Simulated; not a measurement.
# Ga2Ti, r2SCAN +U with spin-orbit coupling: a self-consistent calculation at fixed positions

Program: an electronic-structure code (development build), plane waves with its own PAW datasets. The cell is a known structure type with other elements put in, at an estimated volume. It was generated, and needn't be a real material.

## Input

Lengths are in Å, energies in eV and positions fractional. Keys for the starting density, mixing and convergence are left out.

```yaml
crystal:
  lattice:
    - [2.861594, 0.0, 0.0]
    - [0.0, 2.861594, 0.0]
    - [0.0, 0.0, 5.904187]
  atoms:
    - { symbol: Ga, position: [0.5, 0.5, 0.295] }
    - { symbol: Ga, position: [0.5, 0.5, 0.705] }
    - { symbol: Ti, position: [0.0, 0.0, 0.0], spin: 1, spin_axis: [0.21739, 0.81112, -0.54298] }
kpoints:
  mp_grid: { grid: [6, 6, 3], shift: [0.0, 0.0, 0.0] }
magnetization:
  noncollinear: true
  spin_orbit: true
scf:
  occupations: { method: cold, width: 0.2544 }
hamiltonian:
  pseudopotentials: { kind: paw_fr }
  xc: r2scan
  hubbard:
    projectors: all-electron-ortho-atomic
    sites: [{ species: Ti, l: d, u_eff: 1.95 }]
basis:
  ecutwfc: 500
```

## Result

- Free energy: -10078.1315 eV per cell, -3359.3772 eV per atom (its zero depends on the PAW datasets)
- Energy extrapolated to zero smearing: -10078.1401 eV per cell
- Valence electrons: 38
- k-points at the start of the run: 56
- Spin: spinor wavefunctions
- Total spin moment of the cell: about (0.3, 1.0, -0.6) μB

Electrons near each atom are the smooth valence density's integral over a sphere (radii in Å: Ga 1.40, Ti 1.40). The spheres may overlap, only waves up to 11 Å⁻¹ are summed, and the values aren't ionic charges. The spin moments are the program's own, under a smooth weight round each atom that overlaps its neighbours', so an atom can show some of a neighbour's spin and they needn't add up to the total.

| Atom | Electrons | Spin moment (x, y, z), μB |
|---|---|---|
| Ga 1 | 12.29 | 0.01, 0.03, -0.02 |
| Ga 2 | 12.29 | 0.01, 0.03, -0.02 |
| Ti 3 | 11.08 | 0.18, 0.69, -0.46 |

Eigenvalues of the Hubbard occupation matrices (spin and orbital together):

- Ti 3 3d: 0.08 0.09 0.18 0.20 0.27 0.27 0.34 0.34 0.51 0.66

Long-wave Fourier components of the smooth valence density, as its integral over the cell times exp(-iG·r), in electrons:

| h k l | d, Å | Re | Im |
|---|---|---|---|
| 0 0 1 | 5.904 | 3.80 | 0.00 |
| 0 0 2 | 2.952 | -8.03 | 0.00 |
| 0 1 0 | 2.862 | -10.7 | 0.00 |
| 1 0 0 | 2.862 | -10.7 | 0.00 |
| 0 1 1 | 2.575 | 11.0 | 0.00 |
| 0 1 -1 | 2.575 | 11.0 | 0.00 |
| 1 0 1 | 2.575 | 11.0 | 0.00 |
| 1 0 -1 | 2.575 | 11.0 | 0.00 |
| 0 1 2 | 2.055 | 16.9 | 0.00 |
| 0 1 -2 | 2.055 | 16.9 | 0.00 |
| 1 0 2 | 2.055 | 16.9 | 0.00 |
| 1 0 -2 | 2.055 | 16.9 | 0.00 |
| 1 1 0 | 2.023 | 18.9 | 0.00 |
| 1 -1 0 | 2.023 | 18.9 | 0.00 |

This state isn't known to be the ground state.
